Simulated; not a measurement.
# Ti2Al2B2, PBE +U: a self-consistent calculation at fixed positions

Program: an electronic-structure code (development build), plane waves with its own PAW datasets. The cell is a known structure type with other elements put in, then strained and with its atoms displaced. It was generated, and needn't be a real material.

## Input

Lengths are in Å, energies in eV and positions fractional. Keys for the starting density, mixing and convergence are left out.

```yaml
crystal:
  lattice:
    - [3.175905, -0.002934, 0.029618]
    - [1.594324, -6.978856, -0.023639]
    - [-0.028697, -0.017153, -3.05142]
  atoms:
    - { symbol: Ti, position: [0.874965, 0.170528, 0.758361] }
    - { symbol: Ti, position: [0.075074, 0.808362, 0.251815] }
    - { symbol: Al, position: [0.304854, 0.410486, 0.235305] }
    - { symbol: Al, position: [0.721495, 0.623541, 0.788699] }
    - { symbol: B, position: [0.45706, 0.071594, 0.281759] }
    - { symbol: B, position: [0.529915, 0.920999, 0.764379] }
kpoints:
  mp_grid: { grid: [6, 3, 6], shift: [0.0, 0.0, 0.0] }
magnetization:
  spin_polarized: false
scf:
  occupations: { method: fermi_dirac, width: 0.0342 }
  lower_state_search: "off"
hamiltonian:
  pseudopotentials: { kind: paw }
  xc: pbe
  hubbard:
    projectors: all-electron-ortho-atomic
    sites: [{ species: Ti, l: d, u_eff: 3.93 }]
basis:
  ecutwfc: 420
```

## Result

- Free energy: -6380.3769 eV per cell, -1063.3961 eV per atom (its zero depends on the PAW datasets)
- Energy extrapolated to zero smearing: -6380.3728 eV per cell
- Valence electrons: 36
- k-points at the start of the run: 56
- Spin: not polarised

Electrons near each atom are the smooth valence density's integral over a sphere (radii in Å: Ti 1.40, Al 1.40, B 1.15). The spheres may overlap, only waves up to 11 Å⁻¹ are summed, and the values aren't ionic charges.

| Atom | Electrons |
|---|---|
| Ti 1 | 11.30 |
| Ti 2 | 11.47 |
| Al 3 | 2.48 |
| Al 4 | 2.80 |
| B 5 | 3.21 |
| B 6 | 3.30 |

Eigenvalues of the Hubbard occupation matrices (for one spin):

- Ti 1 3d: 0.24 0.27 0.29 0.31 0.33
- Ti 2 3d: 0.27 0.29 0.29 0.32 0.33

Long-wave Fourier components of the smooth valence density, as its integral over the cell times exp(-iG·r), in electrons:

| h k l | d, Å | Re | Im |
|---|---|---|---|
| 0 1 0 | 6.977 | 10.2 | 1.12 |
| 0 2 0 | 3.489 | -8.07 | -1.42 |
| 1 1 0 | 3.098 | 9.34 | 2.87 |
| 1 0 0 | 3.095 | 8.73 | 1.82 |
| 0 0 1 | 3.051 | 0.38 | -0.02 |
| 0 1 1 | 2.807 | 10.7 | 0.74 |
| 0 1 -1 | 2.784 | -10.9 | -1.04 |
| 1 2 0 | 2.625 | -2.18 | -0.59 |
| 1 -1 0 | 2.620 | -3.82 | -0.26 |
| 0 3 0 | 2.326 | -10.5 | -2.21 |
| 0 2 1 | 2.309 | 6.97 | 0.98 |
| 0 2 -1 | 2.284 | -7.26 | -1.14 |
| 1 0 -1 | 2.196 | 6.68 | 1.33 |
| 1 1 -1 | 2.191 | -5.02 | -1.27 |

This state isn't known to be the ground state.
